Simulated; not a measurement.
# HoNiSb, r2SCAN: a self-consistent calculation at fixed positions

Program: an electronic-structure code (development build), plane waves with its own PAW datasets. The cell is a known structure type with other elements put in, at an estimated volume. It was generated, and needn't be a real material.

## Input

Lengths are in Å, energies in eV and positions fractional. Keys for the starting density, mixing and convergence are left out.

```yaml
crystal:
  lattice:
    - [0.0, 3.111835, 3.111835]
    - [3.111835, 0.0, 3.111835]
    - [3.111835, 3.111835, 0.0]
  atoms:
    - { symbol: Ho, position: [0.5, 0.5, 0.5] }
    - { symbol: Ni, position: [0.25, 0.25, 0.25] }
    - { symbol: Sb, position: [0.0, 0.0, 0.0] }
kpoints:
  mp_grid: { grid: [5, 5, 5], shift: [0.0, 0.0, 0.0] }
magnetization:
  spin_polarized: false
scf:
  occupations: { method: fermi_dirac }
  lower_state_search: standard
hamiltonian:
  pseudopotentials: { kind: paw }
  xc: r2scan
basis:
  ecutwfc: 500
```

## Result

- Free energy: -23674.8591 eV per cell, -7891.6197 eV per atom (its zero depends on the PAW datasets)
- Energy extrapolated to zero smearing: -23674.6625 eV per cell
- Valence electrons: 54
- k-points at the start of the run: 63 (the crystal's symmetry wasn't imposed)
- Spin: not polarised

Electrons near each atom are the smooth valence density's integral over a sphere (radii in Å: Ho 1.40, Ni 1.38, Sb 1.40). The spheres may overlap, only waves up to 11 Å⁻¹ are summed, and the values aren't ionic charges.

| Atom | Electrons |
|---|---|
| Ho 1 | 19.04 |
| Ni 2 | 17.88 |
| Sb 3 | 13.29 |

Long-wave Fourier components of the smooth valence density, as its integral over the cell times exp(-iG·r), in electrons:

| h k l | d, Å | Re | Im |
|---|---|---|---|
| 0 1 0 | 3.593 | -4.92 | -14.8 |
| 1 0 0 | 3.593 | -4.92 | -14.8 |
| 1 1 1 | 3.593 | -4.92 | 14.8 |
| 0 0 1 | 3.593 | -4.92 | -14.8 |
| 0 1 1 | 3.112 | 9.13 | 0.00 |
| 1 0 1 | 3.112 | 9.13 | 0.00 |
| 1 1 0 | 3.112 | 9.13 | 0.00 |
| 1 1 2 | 2.200 | 28.2 | 0.00 |
| 1 2 1 | 2.200 | 28.2 | 0.00 |
| 1 -1 0 | 2.200 | 28.2 | 0.00 |
| 2 1 1 | 2.200 | 28.2 | 0.00 |
| 0 1 -1 | 2.200 | 28.2 | 0.00 |
| 1 0 -1 | 2.200 | 28.2 | 0.00 |
| 2 2 1 | 1.877 | -3.27 | -9.86 |

This state isn't known to be the ground state.
